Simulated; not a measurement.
# F3Y3Ge2Ni, PBE: a self-consistent calculation at fixed positions

Program: an electronic-structure code (development build), plane waves with its own PAW datasets. The cell is a known structure type with other elements put in, at an estimated volume. It was generated, and needn't be a real material.

## Input

Lengths are in Å, energies in eV and positions fractional. Keys for the starting density, mixing and convergence are left out.

```yaml
crystal:
  lattice:
    - [3.420411, 5.924324, 0.0]
    - [-3.420411, 5.924324, 0.0]
    - [0.0, 0.0, 4.092324]
  atoms:
    - { symbol: F, position: [0.2268, 0.7732, 0.5] }
    - { symbol: F, position: [0.7732, 0.0, 0.5] }
    - { symbol: F, position: [0.0, 0.2268, 0.5] }
    - { symbol: "Y", position: [0.5963, 0.4037, 0.0] }
    - { symbol: "Y", position: [0.4037, 0.0, 0.0] }
    - { symbol: "Y", position: [0.0, 0.5963, 0.0] }
    - { symbol: Ge, position: [0.33333, 0.33334, 0.5] }
    - { symbol: Ge, position: [0.66667, 0.66666, 0.5] }
    - { symbol: Ni, position: [0.0, 0.0, 0.0] }
kpoints:
  mp_grid: { grid: [3, 3, 5], shift: [0.0, 0.0, 0.0] }
magnetization:
  spin_polarized: false
scf:
  occupations: { method: gaussian, width: 0.0531 }
  lower_state_search: "off"
hamiltonian:
  pseudopotentials: { kind: paw }
  xc: pbe
basis:
  ecutwfc: 420
```

## Result

- Free energy: -28400.1389 eV per cell, -3155.5710 eV per atom (its zero depends on the PAW datasets)
- Energy extrapolated to zero smearing: -28400.1324 eV per cell
- Valence electrons: 100
- k-points at the start of the run: 9
- Spin: not polarised

Electrons near each atom are the smooth valence density's integral over a sphere (radii in Å: F 0.96, Y 1.40, Ge 1.40, Ni 1.38). The spheres may overlap, only waves up to 11 Å⁻¹ are summed, and the values aren't ionic charges.

| Atom | Electrons |
|---|---|
| F 1 | 6.59 |
| F 2 | 6.59 |
| F 3 | 6.59 |
| Y 4 | 8.85 |
| Y 5 | 8.85 |
| Y 6 | 8.85 |
| Ge 7 | 12.96 |
| Ge 8 | 12.96 |
| Ni 9 | 17.15 |

Long-wave Fourier components of the smooth valence density, as its integral over the cell times exp(-iG·r), in electrons:

| h k l | d, Å | Re | Im |
|---|---|---|---|
| 1 1 0 | 5.924 | 6.93 | 0.00 |
| 0 1 0 | 5.924 | 6.93 | 0.00 |
| 1 0 0 | 5.924 | 6.93 | 0.00 |
| 0 0 1 | 4.092 | -4.97 | 0.00 |
| 1 2 0 | 3.420 | 23.8 | -2.71 |
| 2 1 0 | 3.420 | 23.8 | 2.71 |
| 1 -1 0 | 3.420 | 23.8 | -2.71 |
| 1 1 1 | 3.367 | 13.3 | 0.00 |
| 1 1 -1 | 3.367 | 13.3 | 0.00 |
| 0 1 1 | 3.367 | 13.3 | 0.00 |
| 0 1 -1 | 3.367 | 13.3 | 0.00 |
| 1 0 1 | 3.367 | 13.3 | 0.00 |
| 1 0 -1 | 3.367 | 13.3 | 0.00 |
| 2 2 0 | 2.962 | 7.74 | 0.00 |

This state isn't known to be the ground state.
